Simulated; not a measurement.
# Rh4Sn2, HSE06: a self-consistent calculation at fixed positions

Program: an electronic-structure code (development build), plane waves with its own PAW datasets. The cell is a known structure type with other elements put in, at an estimated volume. It was generated, and needn't be a real material.

## Input

Lengths are in Å, energies in eV and positions fractional. Keys for the starting density, mixing and convergence are left out.

```yaml
crystal:
  lattice:
    - [2.16797951, 3.75504618, 0.0]
    - [-2.16797951, 3.75504618, 0.0]
    - [0.0, 0.0, 5.38736911]
  atoms:
    - { symbol: Rh, position: [0.3333, 0.3334, 0.75], spin: 1.0 }
    - { symbol: Rh, position: [0.6666, 0.6667, 0.25], spin: 1.0 }
    - { symbol: Rh, position: [0.0, 0.0, 0.0], spin: 1.0 }
    - { symbol: Rh, position: [0.0, 0.0, 0.5], spin: 1.0 }
    - { symbol: Sn, position: [0.3333, 0.3334, 0.25] }
    - { symbol: Sn, position: [0.6666, 0.6667, 0.75] }
kpoints:
  mp_grid: { grid: [3, 3, 2], shift: [0, 0, 0] }
magnetization:
  spin_polarized: true
scf:
  occupations: { method: methfessel_paxton, width: 0.147 }
hamiltonian:
  pseudopotentials: { kind: paw }
  xc: hse06
basis:
  ecutwfc: 420
```

## Result

The hybrid ran on the mesh above. Its density was then corrected to a 5×5×4 mesh, by adding the change that a PBE run showed between the two meshes.

- Free energy: -37677.9744 eV per cell, -6279.6624 eV per atom (its zero depends on the PAW datasets)
- Energy extrapolated to zero smearing: -37677.9756 eV per cell
- Valence electrons: 96
- k-points at the start of the run: 8
- Spin: collinear
- Total spin moment of the cell: about 0.3 μB

Electrons near each atom are the smooth valence density's integral over a sphere (radii in Å: Rh 1.40, Sn 1.40). The spheres may overlap, only waves up to 11 Å⁻¹ are summed, and the values aren't ionic charges. The spin moments are the program's own, from other spheres that don't overlap.

| Atom | Electrons | Spin moment, μB |
|---|---|---|
| Rh 1 | 16.71 | 0.10 |
| Rh 2 | 16.71 | 0.10 |
| Rh 3 | 16.44 | -0.01 |
| Rh 4 | 16.44 | -0.01 |
| Sn 5 | 12.68 | 0.01 |
| Sn 6 | 12.68 | 0.01 |

Long-wave Fourier components of the smooth valence density, as the integral over the cell of the density times exp(-iG·r), in electrons:

| h k l | d, Å | Re | Im |
|---|---|---|---|
| 0 1 0 | 3.755 | 2.94 | 0.01 |
| 1 0 0 | 3.755 | 2.94 | -0.01 |
| 1 1 0 | 3.755 | 2.95 | 0.00 |
| 0 1 1 | 3.081 | 4.65 | 0.00 |
| 0 1 -1 | 3.081 | -4.65 | 0.00 |
| 1 0 1 | 3.081 | 4.65 | 0.00 |
| 1 0 -1 | 3.081 | -4.65 | 0.00 |
| 1 1 1 | 3.081 | -4.65 | 0.00 |
| 1 1 -1 | 3.081 | 4.65 | 0.00 |
| 0 0 2 | 2.694 | -14.9 | 0.00 |
| 0 1 2 | 2.189 | 28.7 | 0.00 |
| 0 1 -2 | 2.189 | 28.7 | 0.00 |
| 1 0 2 | 2.189 | 28.7 | 0.00 |
| 1 0 -2 | 2.189 | 28.7 | 0.00 |

This state isn't known to be the ground state. The atoms' spin moments are those before the correction to the finer mesh.
